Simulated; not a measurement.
# CeCuGa3, PBE: a self-consistent calculation at fixed positions

Program: an electronic-structure code (development build), plane waves with its own PAW datasets. The cell is strained, with displaced atoms. It was generated, and needn't be a real material.

## Input

Lengths are in Å, energies in eV and positions fractional. Keys for the starting density, mixing and convergence are left out.

```yaml
crystal:
  lattice:
    - [0.024757, 4.261732, -0.05848]
    - [4.186998, 0.024757, 0.055644]
    - [2.037532, 2.215074, -5.508431]
  atoms:
    - { symbol: Ce, position: [0.069209, 0.122194, 0.733163], spin: 1, spin_axis: [0.3246, 0.35289, -0.87756] }
    - { symbol: Cu, position: [0.505971, 0.519112, 0.983532], spin: -1, spin_axis: [0.3246, 0.35289, -0.87756] }
    - { symbol: Ga, position: [0.876476, 0.406308, 0.21906] }
    - { symbol: Ga, position: [0.397767, 0.862514, 0.22249] }
    - { symbol: Ga, position: [0.747337, 0.72653, 0.488911] }
kpoints:
  mp_grid: { grid: [5, 5, 3], shift: [0.0, 0.0, 0.5] }
magnetization:
  noncollinear: true
  spin_orbit: false
scf:
  occupations: { method: fermi_dirac }
hamiltonian:
  pseudopotentials: { kind: paw }
  xc: pbe
basis:
  ecutwfc: 420
```

## Result

- Free energy: -24551.7085 eV per cell, -4910.3417 eV per atom (its zero depends on the PAW datasets)
- Energy extrapolated to zero smearing: -24551.5853 eV per cell
- Valence electrons: 70
- k-points at the start of the run: 38
- Spin: spinor wavefunctions
- Total spin moment of the cell: about (0.3, 0.3, -0.7) μB

Electrons near each atom are the smooth valence density's integral over a sphere (radii in Å: Ce 1.40, Cu 1.40, Ga 1.40). The spheres may overlap, only waves up to 11 Å⁻¹ are summed, and the values aren't ionic charges. The spin moments are the program's own, under a smooth weight round each atom that overlaps its neighbours', so an atom can show some of a neighbour's spin and they needn't add up to the total.

| Atom | Electrons | Spin moment (x, y, z), μB |
|---|---|---|
| Ce 1 | 9.25 | 0.23, 0.25, -0.62 |
| Cu 2 | 18.70 | 0.00, 0.00, 0.00 |
| Ga 3 | 12.17 | 0.00, 0.00, 0.00 |
| Ga 4 | 12.18 | 0.00, 0.00, 0.00 |
| Ga 5 | 12.22 | 0.00, 0.00, 0.00 |

Long-wave Fourier components of the smooth valence density, as its integral over the cell times exp(-iG·r), in electrons:

| h k l | d, Å | Re | Im |
|---|---|---|---|
| 0 0 1 | 5.504 | 9.16 | -12.8 |
| 1 0 1 | 4.010 | -12.2 | -3.82 |
| 0 1 0 | 3.947 | -14.7 | 9.72 |
| 1 0 0 | 3.938 | -11.2 | 9.26 |
| 0 1 1 | 3.879 | -8.30 | -2.61 |
| 1 1 1 | 3.004 | 9.22 | 2.51 |
| 1 -1 0 | 2.968 | 9.83 | 1.77 |
| 1 0 2 | 2.818 | -17.9 | 6.47 |
| 0 1 -1 | 2.795 | -18.3 | -9.49 |
| 0 0 2 | 2.752 | 2.40 | -2.95 |
| 1 0 -1 | 2.744 | -17.1 | -10.5 |
| 0 1 2 | 2.724 | -17.7 | 8.16 |
| 1 -1 1 | 2.654 | 0.74 | 22.6 |
| 1 1 2 | 2.638 | -0.22 | 17.5 |

This state isn't known to be the ground state. An open f shell has many self-consistent states, and a run often ends in a higher one.
